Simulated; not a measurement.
# AlCsBr3, Hartree-Fock: a self-consistent calculation at fixed positions

Program: an electronic-structure code (development build), plane waves with its own PAW datasets. The cell is a known structure type with other elements put in, then strained and with its atoms displaced. It was generated, and needn't be a real material.

## Input

Lengths are in Å, energies in eV and positions fractional. Keys for the starting density, mixing and convergence are left out.

```yaml
crystal:
  lattice:
    - [5.344701, -0.027225, -0.076467]
    - [-0.027225, 5.380005, 0.040014]
    - [-0.076467, 0.040014, 5.403187]
  atoms:
    - { symbol: Al, position: [0.476915, 0.508891, 0.518968] }
    - { symbol: Cs, position: [0.973281, 0.00528, 0.997521] }
    - { symbol: Br, position: [0.97485, 0.525511, 0.512794] }
    - { symbol: Br, position: [0.478301, 0.99058, 0.492107] }
    - { symbol: Br, position: [0.500257, 0.479936, 0.014063] }
kpoints:
  mp_grid: { grid: [2, 2, 2], shift: [0, 0, 0] }
magnetization:
  spin_polarized: false
scf:
  occupations: { method: fermi_dirac, width: 0.0261 }
hamiltonian:
  pseudopotentials: { kind: paw }
  xc: hf
basis:
  ecutwfc: 420
```

## Result

The hybrid ran on the mesh above. Its free energy and density were then corrected to a 4×4×4 mesh, by adding the change that a PBE run showed between the two meshes.

- Free energy: -14369.6575 eV per cell, -2873.9315 eV per atom (its zero depends on the PAW datasets)
- Valence electrons: 33
- k-points at the start of the run: 8
- Spin: not polarised

Electrons near each atom are the smooth valence density's integral over a sphere (radii in Å: Al 1.40, Cs 1.40, Br 1.40). The spheres may overlap, only waves up to 11 Å⁻¹ are summed, and the values aren't ionic charges.

| Atom | Electrons |
|---|---|
| Al 1 | 1.73 |
| Cs 2 | 6.67 |
| Br 3 | 6.18 |
| Br 4 | 6.18 |
| Br 5 | 6.18 |

Long-wave Fourier components of the smooth valence density, as its integral over the cell times exp(-iG·r), in electrons:

| h k l | d, Å | Re | Im |
|---|---|---|---|
| 0 0 1 | 5.401 | -0.88 | -0.03 |
| 0 1 0 | 5.379 | -0.79 | 0.39 |
| 1 0 0 | 5.343 | -0.97 | 0.91 |
| 1 0 -1 | 3.853 | 1.15 | -0.08 |
| 0 1 1 | 3.840 | 1.00 | -1.82 |
| 1 -1 0 | 3.810 | 1.17 | -1.08 |
| 0 1 -1 | 3.784 | 1.13 | -1.39 |
| 1 1 0 | 3.772 | 1.06 | 0.37 |
| 1 0 1 | 3.746 | 0.92 | 1.59 |
| 1 -1 -1 | 3.159 | 12.0 | 1.64 |
| 1 1 -1 | 3.107 | 11.8 | 1.63 |
| 1 1 1 | 3.079 | 11.6 | 1.09 |
| 1 -1 1 | 3.069 | 11.4 | 1.07 |
| 0 0 2 | 2.701 | 9.34 | -0.53 |

This state isn't known to be the ground state.
